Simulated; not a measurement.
# Ca2Sn2O6, a composed functional: a self-consistent calculation at fixed positions

Program: an electronic-structure code (development build), plane waves with its own PAW datasets. The cell is a known structure type with other elements put in, at an estimated volume, with no exact symmetry. It was generated, and needn't be a real material.

## Input

Lengths are in Å, energies in eV and positions fractional. Keys for the starting density, mixing and convergence are left out.

```yaml
crystal:
  lattice:
    - [2.63562475, -1.85174389, -4.72680246]
    - [0.00890765, 3.07973506, -4.68120276]
    - [3.56053237, 1.8078219, 4.6851643]
  atoms:
    - { symbol: Ca, position: [0.368465, 0.40438, 0.111979] }
    - { symbol: Ca, position: [0.627983, 0.647692, 0.907061] }
    - { symbol: Sn, position: [0.139344, 0.150803, 0.446609] }
    - { symbol: Sn, position: [0.862862, 0.850434, 0.546115] }
    - { symbol: O, position: [0.538874, 0.968282, 0.697213] }
    - { symbol: O, position: [0.208491, 0.620642, 0.735112] }
    - { symbol: O, position: [0.940157, 0.215815, 0.694845] }
    - { symbol: O, position: [0.446847, 0.048156, 0.291145] }
    - { symbol: O, position: [0.7692, 0.427141, 0.277486] }
    - { symbol: O, position: [0.071647, 0.828374, 0.300118] }
kpoints:
  mp_grid: { grid: [4, 4, 4], shift: [0.0, 0.0, 0.0] }
magnetization:
  spin_polarized: false
scf:
  occupations: { method: fermi_dirac, width: 0.0467 }
  lower_state_search: "off"
hamiltonian:
  pseudopotentials: { kind: paw }
  xc: { exchange: rpw86, correlation: pbe }
basis:
  ecutwfc: 420
```

## Result

- Free energy: -19262.6412 eV per cell, -1926.2641 eV per atom (its zero depends on the PAW datasets)
- Energy extrapolated to zero smearing: -19262.6412 eV per cell
- Valence electrons: 84
- k-points at the start of the run: 36
- Spin: not polarised

Electrons near each atom are the smooth valence density's integral over a sphere (radii in Å: Ca 1.40, Sn 1.40, O 0.95). The spheres may overlap, only waves up to 11 Å⁻¹ are summed, and the values aren't ionic charges.

| Atom | Electrons |
|---|---|
| Ca 1 | 8.64 |
| Ca 2 | 8.54 |
| Sn 3 | 13.08 |
| Sn 4 | 12.64 |
| O 5 | 5.68 |
| O 6 | 5.73 |
| O 7 | 5.75 |
| O 8 | 5.67 |
| O 9 | 5.71 |
| O 10 | 5.89 |

Long-wave Fourier components of the smooth valence density, as its integral over the cell times exp(-iG·r), in electrons:

| h k l | d, Å | Re | Im |
|---|---|---|---|
| 0 0 1 | 5.199 | -17.0 | -1.31 |
| 1 0 0 | 4.708 | 5.02 | -0.93 |
| 1 1 -1 | 4.699 | 5.28 | 1.84 |
| 0 1 0 | 4.568 | 7.28 | 1.94 |
| 1 1 0 | 4.158 | -3.93 | -1.50 |
| 0 1 -1 | 4.132 | -12.2 | 1.29 |
| 1 0 -1 | 4.119 | -12.9 | -1.07 |
| 1 0 1 | 3.082 | -22.7 | 0.72 |
| 1 1 -2 | 3.061 | -22.8 | 0.67 |
| 0 1 1 | 2.998 | -25.6 | 2.22 |
| 2 1 -1 | 2.860 | 12.1 | -0.25 |
| 1 2 -1 | 2.800 | 16.7 | -0.66 |
| 1 -1 0 | 2.792 | 11.5 | -0.36 |
| 0 1 -2 | 2.643 | 4.74 | -0.12 |

This state isn't known to be the ground state.
